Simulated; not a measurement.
# Nd2Ir4, a composed functional: a self-consistent calculation at fixed positions

Program: an electronic-structure code (development build), plane waves with its own PAW datasets. The cell is a known structure type with other elements put in, at an estimated volume. It was generated, and needn't be a real material.

## Input

Lengths are in Å, energies in eV and positions fractional. Keys for the starting density, mixing and convergence are left out.

```yaml
crystal:
  lattice:
    - [0.0, 3.824801, 3.824801]
    - [3.824801, 0.0, 3.824801]
    - [3.824801, 3.824801, 0.0]
  atoms:
    - { symbol: Nd, position: [0.0, 0.0, 0.0] }
    - { symbol: Nd, position: [0.25, 0.25, 0.25] }
    - { symbol: Ir, position: [0.625, 0.625, 0.625] }
    - { symbol: Ir, position: [0.125, 0.625, 0.625] }
    - { symbol: Ir, position: [0.625, 0.625, 0.125] }
    - { symbol: Ir, position: [0.625, 0.125, 0.625] }
kpoints:
  mp_grid: { grid: [2, 2, 2], shift: [0, 0, 0] }
magnetization:
  spin_polarized: false
scf:
  occupations: { method: fermi_dirac }
hamiltonian:
  pseudopotentials: { kind: paw }
  xc:
    exchange: pbe
    correlation: pbe
    exx: { coeff: 0.158, omega: 0.138 }
basis:
  ecutwfc: 420
```

## Result

The hybrid ran on the mesh above. Its free energy and density were then corrected to a 4×4×4 mesh, by adding the change that a PBE run showed between the two meshes.

- Free energy: -62409.1422 eV per cell, -10401.5237 eV per atom (its zero depends on the PAW datasets)
- Valence electrons: 96
- Spin: not polarised

Electrons near each atom are the smooth valence density's integral over a sphere (radii in Å: Nd 1.40, Ir 1.40). The spheres may overlap, only waves up to 11 Å⁻¹ are summed, and the values aren't ionic charges.

| Atom | Electrons |
|---|---|
| Nd 1 | 11.58 |
| Nd 2 | 11.58 |
| Ir 3 | 16.09 |
| Ir 4 | 16.10 |
| Ir 5 | 16.10 |
| Ir 6 | 16.10 |

Long-wave Fourier components of the smooth valence density, as its integral over the cell times exp(-iG·r), in electrons:

| h k l | d, Å | Re | Im |
|---|---|---|---|
| 0 1 0 | 4.417 | -9.14 | 9.14 |
| 1 0 0 | 4.417 | -9.14 | 9.14 |
| 0 0 1 | 4.417 | -9.14 | 9.14 |
| 1 1 1 | 4.417 | -9.15 | -9.15 |
| 1 -1 0 | 2.704 | 11.1 | 0.00 |
| 0 1 -1 | 2.704 | 11.1 | 0.00 |
| 1 0 -1 | 2.704 | 11.1 | 0.00 |
| 1 2 1 | 2.704 | 11.1 | 0.00 |
| 2 1 1 | 2.704 | 11.1 | 0.00 |
| 1 1 2 | 2.704 | 11.1 | 0.00 |
| 0 2 1 | 2.306 | 14.5 | 14.5 |
| 1 1 -1 | 2.306 | 14.5 | -14.5 |
| 1 2 0 | 2.306 | 14.5 | 14.5 |
| 1 -1 1 | 2.306 | 14.5 | -14.5 |

This state isn't known to be the ground state.
